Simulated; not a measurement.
# AuS, a composed functional: a self-consistent calculation at fixed positions

Program: an electronic-structure code (development build), plane waves with its own PAW datasets. The system is an isolated atom, molecule or cluster in a periodic box.

## Input

Lengths are in Å, energies in eV and positions fractional. Keys for the starting density, mixing and convergence are left out.

```yaml
crystal:
  lattice:
    - [9.681454, 0.0, 0.0]
    - [0.0, 12.761685, 0.0]
    - [0.0, 0.0, 12.558893]
  atoms:
    - { symbol: Au, position: [0.616029, 0.376267, 0.521755] }
    - { symbol: S, position: [0.620908, 0.244551, 0.647403] }
kpoints:
  mp_grid: { grid: [1, 1, 1], shift: [0.0, 0.0, 0.0] }
magnetization:
  spin_polarized: false
scf:
  occupations: { method: methfessel_paxton, width: 0.0426 }
  lower_state_search: "off"
hamiltonian:
  pseudopotentials: { kind: paw }
  xc: { exchange: { pbe: 0.37, rpw86: 0.63 }, correlation: pbe }
basis:
  ecutwfc: 420
```

## Result

- Free energy: -14107.2838 eV per cell, -7053.6419 eV per atom (its zero depends on the PAW datasets)
- Energy extrapolated to zero smearing: -14107.2794 eV per cell
- Valence electrons: 25
- k-points at the start of the run: 1
- Spin: not polarised

Electrons near each atom are the smooth valence density's integral over a sphere (radii in Å: Au 1.40, S 1.32). The spheres may overlap, only waves up to 11 Å⁻¹ are summed, and the values aren't ionic charges.

| Atom | Electrons |
|---|---|
| Au 1 | 17.64 |
| S 2 | 4.99 |

Long-wave Fourier components of the smooth valence density, as its integral over the cell times exp(-iG·r), in electrons:

| h k l | d, Å | Re | Im |
|---|---|---|---|
| 0 1 0 | 12.762 | -12.8 | -18.7 |
| 0 0 1 | 12.559 | -21.6 | 7.21 |
| 1 0 0 | 9.681 | -17.4 | 15.8 |
| 0 1 1 | 8.951 | 18.5 | 14.1 |
| 0 1 -1 | 8.951 | 6.24 | 17.4 |
| 1 1 0 | 7.713 | 20.9 | 4.88 |
| 1 -1 0 | 7.713 | -2.74 | -21.1 |
| 1 0 1 | 7.668 | 10.6 | -18.6 |
| 1 0 -1 | 7.668 | 19.7 | -8.79 |
| 1 1 1 | 6.572 | -21.8 | 1.89 |
| 1 1 -1 | 6.572 | -15.7 | -8.21 |
| 1 -1 1 | 6.572 | 6.38 | 16.2 |
| 1 -1 -1 | 6.572 | -4.03 | 21.5 |
| 0 2 0 | 6.381 | -4.86 | 16.5 |

This state isn't known to be the ground state.
